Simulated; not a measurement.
# Sb3Li, a composed functional: a self-consistent calculation at fixed positions

Program: an electronic-structure code (development build), plane waves with its own PAW datasets. The cell is a known structure type with other elements put in, then strained and with its atoms displaced. It was generated, and needn't be a real material.

## Input

Lengths are in Å, energies in eV and positions fractional. Keys for the starting density, mixing and convergence are left out.

```yaml
crystal:
  lattice:
    - [0.020946, 3.484942, 3.693444]
    - [3.742924, 0.02387, 3.690519]
    - [3.691492, 3.430585, 0.075303]
  atoms:
    - { symbol: Sb, position: [0.995114, 0.893533, 0.078019] }
    - { symbol: Sb, position: [0.305149, 0.213596, 0.236762] }
    - { symbol: Sb, position: [0.71442, 0.796653, 0.791834] }
    - { symbol: Li, position: [0.507281, 0.509526, 0.51289] }
kpoints:
  mp_grid: { grid: [3, 3, 3], shift: [0, 0, 0] }
magnetization:
  spin_polarized: false
scf:
  occupations: { method: fermi_dirac }
hamiltonian:
  pseudopotentials: { kind: paw }
  xc: { preset: r2scan0, exx: 0.34 }
basis:
  ecutwfc: 500
```

## Result

The hybrid ran on the mesh above. Its free energy and density were then corrected to a 4×4×5 mesh, by adding the change that an r2SCAN run showed between the two meshes.

- Free energy: -19701.1517 eV per cell, -4925.2879 eV per atom (its zero depends on the PAW datasets)
- Valence electrons: 48
- k-points at the start of the run: 14
- Spin: not polarised

Electrons near each atom are the smooth valence density's integral over a sphere (radii in Å: Sb 1.40, Li 1.40). The spheres may overlap, only waves up to 11 Å⁻¹ are summed, and the values aren't ionic charges.

| Atom | Electrons |
|---|---|
| Sb 1 | 13.10 |
| Sb 2 | 13.08 |
| Sb 3 | 13.11 |
| Li 4 | 2.59 |

Long-wave Fourier components of the smooth valence density, as its integral over the cell times exp(-iG·r), in electrons:

| h k l | d, Å | Re | Im |
|---|---|---|---|
| 1 1 1 | 4.198 | 5.46 | 3.25 |
| 1 0 0 | 4.170 | 2.66 | 0.81 |
| 0 1 0 | 4.159 | 12.2 | 6.74 |
| 0 0 1 | 4.084 | 11.3 | -5.27 |
| 0 1 1 | 3.706 | -6.48 | 3.85 |
| 1 1 0 | 3.653 | -10.6 | 8.26 |
| 1 0 1 | 3.445 | -8.63 | -1.66 |
| 1 2 1 | 2.628 | 20.6 | 2.58 |
| 1 0 -1 | 2.576 | 22.2 | 4.30 |
| 2 1 1 | 2.535 | 23.6 | -2.23 |
| 1 -1 0 | 2.534 | 20.7 | -4.90 |
| 1 1 2 | 2.512 | 22.6 | -6.37 |
| 0 1 -1 | 2.479 | 19.2 | 7.68 |
| 0 2 1 | 2.229 | -5.53 | 6.56 |

This state isn't known to be the ground state.
